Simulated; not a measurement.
# DyC2Ni, PBE +U: a self-consistent calculation at fixed positions

Program: an electronic-structure code (development build), plane waves with its own PAW datasets. The cell is strained, with displaced atoms. It was generated, and needn't be a real material.

## Input

Lengths are in Å, energies in eV and positions fractional. Keys for the starting density, mixing and convergence are left out.

```yaml
crystal:
  lattice:
    - [-3.528708, 0.008246, -0.131855]
    - [0.116909, -2.416561, 3.158699]
    - [0.106486, 2.396286, 3.143572]
  atoms:
    - { symbol: Dy, position: [0.004987, 0.003086, 0.007236] }
    - { symbol: C, position: [0.505376, 0.14667, 0.446164] }
    - { symbol: C, position: [0.501923, 0.452298, 0.138894] }
    - { symbol: Ni, position: [0.48794, 0.628625, 0.620527] }
kpoints:
  mp_grid: { grid: [5, 5, 5], shift: [0.0, 0.5, 0.5] }
magnetization:
  spin_polarized: true
scf:
  occupations: { method: fermi_dirac, width: 0.0133 }
hamiltonian:
  pseudopotentials: { kind: paw }
  xc: pbe
  hubbard:
    projectors: all-electron-ortho-atomic
    sites:
      - { species: Dy, l: f, u_eff: 5.85 }
      - { species: Ni, l: d, u_eff: 5.77 }
basis:
  ecutwfc: 420
```

## Result

- Free energy: -16944.0433 eV per cell, -4236.0108 eV per atom (its zero depends on the PAW datasets)
- Energy extrapolated to zero smearing: -16944.0431 eV per cell
- Valence electrons: 46
- k-points at the start of the run: 63
- Spin: collinear
- Total spin moment of the cell: about 5.3 μB

Electrons near each atom are the smooth valence density's integral over a sphere (radii in Å: Dy 1.40, C 1.06, Ni 1.38). The spheres may overlap, only waves up to 11 Å⁻¹ are summed, and the values aren't ionic charges. The spin moments are the program's own, from other spheres that don't overlap.

| Atom | Electrons | Spin moment, μB |
|---|---|---|
| Dy 1 | 17.70 | 5.00 |
| C 2 | 3.93 | -0.01 |
| C 3 | 3.94 | -0.01 |
| Ni 4 | 18.07 | 0.28 |

Long-wave Fourier components of the smooth valence density, as its integral over the cell times exp(-iG·r), in electrons:

| h k l | d, Å | Re | Im |
|---|---|---|---|
| 0 1 0 | 3.833 | 3.08 | 7.53 |
| 0 0 1 | 3.811 | 2.65 | 6.58 |
| 1 0 0 | 3.522 | -6.10 | -1.42 |
| 0 1 1 | 3.145 | 8.76 | -12.2 |
| 1 -1 0 | 2.657 | 20.1 | 7.65 |
| 1 0 -1 | 2.641 | 20.4 | 7.42 |
| 1 0 1 | 2.535 | 21.1 | -6.72 |
| 1 1 0 | 2.534 | 20.8 | -6.87 |
| 1 -1 -1 | 2.435 | 14.4 | -9.94 |
| 0 1 -1 | 2.406 | 21.2 | -0.28 |
| 1 1 1 | 2.265 | 11.3 | 8.89 |
| 1 -1 1 | 1.991 | -1.05 | -1.79 |
| 1 1 -1 | 1.983 | -1.19 | -0.35 |
| 0 2 1 | 1.926 | 16.3 | 7.19 |

This state isn't known to be the ground state. An open f shell has many self-consistent states, and a run often ends in a higher one.
